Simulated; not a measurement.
# Mn2Br4, PBE with spin-orbit coupling: a self-consistent calculation at fixed positions

Program: an electronic-structure code (development build), plane waves with its own PAW datasets. The cell is strained, with displaced atoms. It was generated, and needn't be a real material.

## Input

Lengths are in Å, energies in eV and positions fractional. Keys for the starting density, mixing and convergence are left out.

```yaml
crystal:
  lattice:
    - [5.765149, 3.328827, -0.001875]
    - [-1.922735, 3.330591, -0.000396]
    - [3.842744, -0.002315, 6.228238]
  atoms:
    - { symbol: Mn, position: [0.007492, 0.056069, 0.003808], spin: 4.5, spin_axis: [-0.99163, -0.1041, 0.0764] }
    - { symbol: Mn, position: [0.491363, 0.515952, 0.007979], spin: 4.5, spin_axis: [-0.30471, 0.29168, 0.90668] }
    - { symbol: Br, position: [0.05482, 0.635262, 0.2457] }
    - { symbol: Br, position: [0.542144, 0.158507, 0.259779] }
    - { symbol: Br, position: [0.44826, 0.858582, 0.753621] }
    - { symbol: Br, position: [0.929254, 0.399475, 0.757] }
kpoints:
  mp_grid: { grid: [3, 5, 3], shift: [0.0, 0.5, 0.5] }
magnetization:
  noncollinear: true
  spin_orbit: true
scf:
  occupations: { method: fermi_dirac, width: 0.1083 }
hamiltonian:
  pseudopotentials: { kind: paw_fr }
  xc: pbe
total_charge: 2
basis:
  ecutwfc: 420
```

## Result

- Free energy: -18945.9626 eV per cell, -3157.6604 eV per atom (its zero depends on the PAW datasets)
- Energy extrapolated to zero smearing: -18945.8700 eV per cell
- Valence electrons: 56
- k-points at the start of the run: 45
- Spin: spinor wavefunctions
- Total spin moment of the cell: about (-7.5, -2.5, 1.3) μB

Electrons near each atom are the smooth valence density's integral over a sphere (radii in Å: Mn 1.40, Br 1.40). The spheres may overlap, only waves up to 11 Å⁻¹ are summed, and the values aren't ionic charges. The spin moments are the program's own, under a smooth weight round each atom that overlaps its neighbours', so an atom can show some of a neighbour's spin and they needn't add up to the total.

| Atom | Electrons | Spin moment (x, y, z), μB |
|---|---|---|
| Mn 1 | 13.63 | -3.61, -1.19, 0.65 |
| Mn 2 | 13.68 | -3.48, -1.19, 0.57 |
| Br 3 | 5.89 | 0.04, 0.01, -0.01 |
| Br 4 | 5.82 | 0.08, 0.03, -0.01 |
| Br 5 | 5.85 | 0.06, 0.02, -0.01 |
| Br 6 | 5.84 | 0.08, 0.03, -0.01 |

Long-wave Fourier components of the smooth valence density, as its integral over the cell times exp(-iG·r), in electrons:

| h k l | d, Å | Re | Im |
|---|---|---|---|
| 0 0 1 | 6.229 | 26.8 | -0.98 |
| 1 0 0 | 5.873 | -0.38 | -1.14 |
| 1 0 1 | 5.870 | -0.50 | -1.17 |
| 0 1 -1 | 3.675 | 0.18 | -2.63 |
| 0 1 0 | 3.674 | -1.75 | -2.41 |
| 1 0 -1 | 3.524 | 1.10 | -1.38 |
| 1 0 2 | 3.522 | -0.05 | -1.16 |
| 1 1 0 | 3.330 | 15.8 | -4.48 |
| 1 -1 1 | 3.330 | 14.8 | 3.59 |
| 2 0 1 | 3.329 | 13.2 | -1.14 |
| 0 0 2 | 3.115 | 9.05 | -0.95 |
| 1 1 -1 | 2.937 | 9.46 | -3.55 |
| 1 -1 0 | 2.937 | 10.3 | 3.45 |
| 1 -1 2 | 2.937 | 28.9 | 3.79 |

This state isn't known to be the ground state.
